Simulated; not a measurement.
# Cr2Fe2O8Li2, PBE +U: a self-consistent calculation at fixed positions

Program: an electronic-structure code (development build), plane waves with its own PAW datasets. The cell is a known structure type with other elements put in, at an estimated volume. It was generated, and needn't be a real material.

## Input

Lengths are in Å, energies in eV and positions fractional. Keys for the starting density, mixing and convergence are left out.

```yaml
crystal:
  lattice:
    - [2.71631789, 4.15644992, 0.0]
    - [2.71631789, -4.15644992, 0.0]
    - [0.0, 0.0, -6.02123735]
  atoms:
    - { symbol: Cr, position: [0.851, 0.149, 0.75] }
    - { symbol: Cr, position: [0.149, 0.851, 0.25] }
    - { symbol: Fe, position: [0.5, 0.5, 0.0] }
    - { symbol: Fe, position: [0.5, 0.5, 0.5] }
    - { symbol: O, position: [0.7335, 0.7717, 0.75] }
    - { symbol: O, position: [0.2665, 0.2283, 0.25] }
    - { symbol: O, position: [0.7717, 0.7335, 0.25] }
    - { symbol: O, position: [0.2283, 0.2665, 0.75] }
    - { symbol: O, position: [0.2584, 0.7416, 0.4686] }
    - { symbol: O, position: [0.7416, 0.2584, 0.9686] }
    - { symbol: O, position: [0.7416, 0.2584, 0.5314] }
    - { symbol: O, position: [0.2584, 0.7416, 0.0314] }
    - { symbol: Li, position: [0.1641, 0.8359, 0.75] }
    - { symbol: Li, position: [0.8359, 0.1641, 0.25] }
kpoints:
  mp_grid: { grid: [4, 4, 3], shift: [0.5, 0.5, 0.0] }
magnetization:
  spin_polarized: true
scf:
  occupations: { method: fermi_dirac, width: 0.1317 }
hamiltonian:
  pseudopotentials: { kind: paw }
  xc: pbe
  hubbard:
    projectors: all-electron-ortho-atomic
    sites:
      - { species: Cr, l: d, u_eff: 5.14 }
      - { species: Fe, l: d, u_eff: 3.27 }
basis:
  ecutwfc: 420
```

## Result

- Free energy: -20654.8545 eV per cell, -1475.3468 eV per atom (its zero depends on the PAW datasets)
- Energy extrapolated to zero smearing: -20654.8149 eV per cell
- Valence electrons: 114
- k-points at the start of the run: 24 (the crystal's symmetry wasn't imposed)
- Spin: collinear
- Total spin moment of the cell: about 6.0 μB

Electrons near each atom are the smooth valence density's integral over a sphere (radii in Å: Cr 1.40, Fe 1.40, O 0.95, Li 1.40). The spheres may overlap, only waves up to 11 Å⁻¹ are summed, and the values aren't ionic charges. The spin moments are the program's own, from other spheres that don't overlap.

| Atom | Electrons | Spin moment, μB |
|---|---|---|
| Cr 1 | 16.80 | -1.15 |
| Cr 2 | 16.80 | -1.15 |
| Fe 3 | 15.71 | 3.76 |
| Fe 4 | 15.71 | 3.76 |
| O 5 | 5.83 | 0.12 |
| O 6 | 5.83 | 0.12 |
| O 7 | 5.83 | 0.12 |
| O 8 | 5.83 | 0.12 |
| O 9 | 5.88 | 0.09 |
| O 10 | 5.88 | 0.09 |
| O 11 | 5.88 | 0.09 |
| O 12 | 5.88 | 0.09 |
| Li 13 | 3.85 | 0.00 |
| Li 14 | 3.85 | 0.00 |

Long-wave Fourier components of the smooth valence density, as its integral over the cell times exp(-iG·r), in electrons:

| h k l | d, Å | Re | Im |
|---|---|---|---|
| 0 1 0 | 4.548 | -11.6 | 0.00 |
| 1 0 0 | 4.548 | -11.6 | 0.00 |
| 1 -1 0 | 4.156 | 16.7 | 0.00 |
| 0 1 1 | 3.629 | 16.9 | 0.00 |
| 0 1 -1 | 3.629 | -16.9 | 0.00 |
| 1 0 1 | 3.629 | -16.9 | 0.00 |
| 1 0 -1 | 3.629 | 16.9 | 0.00 |
| 1 -1 1 | 3.421 | -19.6 | 0.00 |
| 1 -1 -1 | 3.421 | 19.6 | 0.00 |
| 0 0 2 | 3.011 | -1.13 | 0.00 |
| 1 1 0 | 2.716 | 41.9 | 0.00 |
| 0 1 2 | 2.510 | -32.6 | 0.00 |
| 0 1 -2 | 2.510 | -32.6 | 0.00 |
| 1 0 2 | 2.510 | -32.6 | 0.00 |

This state isn't known to be the ground state.
